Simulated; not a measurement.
# Ti2Pr2Ge2, PBE +U: a self-consistent calculation at fixed positions

Program: an electronic-structure code (development build), plane waves with its own PAW datasets. The cell is strained, with displaced atoms. It was generated, and needn't be a real material.

## Input

Lengths are in Å, energies in eV and positions fractional. Keys for the starting density, mixing and convergence are left out.

```yaml
crystal:
  lattice:
    - [4.065349, -0.035209, 0.079924]
    - [-0.035209, 4.102051, 0.065702]
    - [0.152821, 0.125627, 7.803274]
  atoms:
    - { symbol: Ti, position: [0.766049, 0.242042, 0.014382], spin: 1.0 }
    - { symbol: Ti, position: [0.214888, 0.808246, 0.014187], spin: 1.0 }
    - { symbol: Pr, position: [0.2937, 0.325346, 0.665654], spin: 2.0 }
    - { symbol: Pr, position: [0.722981, 0.717581, 0.34936], spin: 2.0 }
    - { symbol: Ge, position: [0.233195, 0.250215, 0.21408] }
    - { symbol: Ge, position: [0.757812, 0.754858, 0.775893] }
kpoints:
  mp_grid: { grid: [5, 5, 3], shift: [0.5, 0.0, 0.0] }
magnetization:
  spin_polarized: true
scf:
  occupations: { method: fermi_dirac }
  lower_state_search: full
hamiltonian:
  pseudopotentials: { kind: paw }
  xc: pbe
  hubbard:
    projectors: all-electron-ortho-atomic
    sites:
      - { species: Pr, l: f, u: 3.73, j: 0.75 }
      - { species: Ti, l: d, u: 7.4, j: 0.81 }
basis:
  ecutwfc: 420
```

## Result

- Free energy: -27451.1856 eV per cell, -4575.1976 eV per atom (its zero depends on the PAW datasets)
- Energy extrapolated to zero smearing: -27451.1231 eV per cell
- Valence electrons: 78
- k-points at the start of the run: 38
- Spin: collinear
- Total spin moment of the cell: about 5.7 μB

Electrons near each atom are the smooth valence density's integral over a sphere (radii in Å: Ti 1.40, Pr 1.40, Ge 1.40). The spheres may overlap, only waves up to 11 Å⁻¹ are summed, and the values aren't ionic charges. The spin moments are the program's own, from other spheres that don't overlap.

| Atom | Electrons | Spin moment, μB |
|---|---|---|
| Ti 1 | 11.02 | -1.34 |
| Ti 2 | 11.00 | 1.34 |
| Pr 3 | 10.52 | 2.18 |
| Pr 4 | 10.53 | 2.32 |
| Ge 5 | 13.41 | -0.04 |
| Ge 6 | 13.26 | -0.04 |

Long-wave Fourier components of the smooth valence density, as its integral over the cell times exp(-iG·r), in electrons:

| h k l | d, Å | Re | Im |
|---|---|---|---|
| 0 0 1 | 7.796 | 14.6 | -1.22 |
| 0 1 0 | 4.100 | -1.27 | 0.13 |
| 1 0 0 | 4.062 | 1.13 | 0.41 |
| 0 0 2 | 3.898 | -9.80 | -3.83 |
| 0 1 1 | 3.679 | -4.14 | -3.78 |
| 1 0 1 | 3.663 | -4.78 | -2.68 |
| 0 1 -1 | 3.581 | 16.1 | -0.49 |
| 1 0 -1 | 3.546 | 14.2 | 0.40 |
| 1 -1 0 | 2.912 | 16.7 | -1.14 |
| 0 1 2 | 2.872 | -12.1 | 0.40 |
| 1 0 2 | 2.870 | -14.5 | 0.17 |
| 1 1 0 | 2.860 | -13.5 | 0.02 |
| 0 1 -2 | 2.780 | 19.6 | -0.84 |
| 1 0 -2 | 2.759 | 17.5 | 0.73 |

This state isn't known to be the ground state. An open f shell has many self-consistent states, and a run often ends in a higher one.
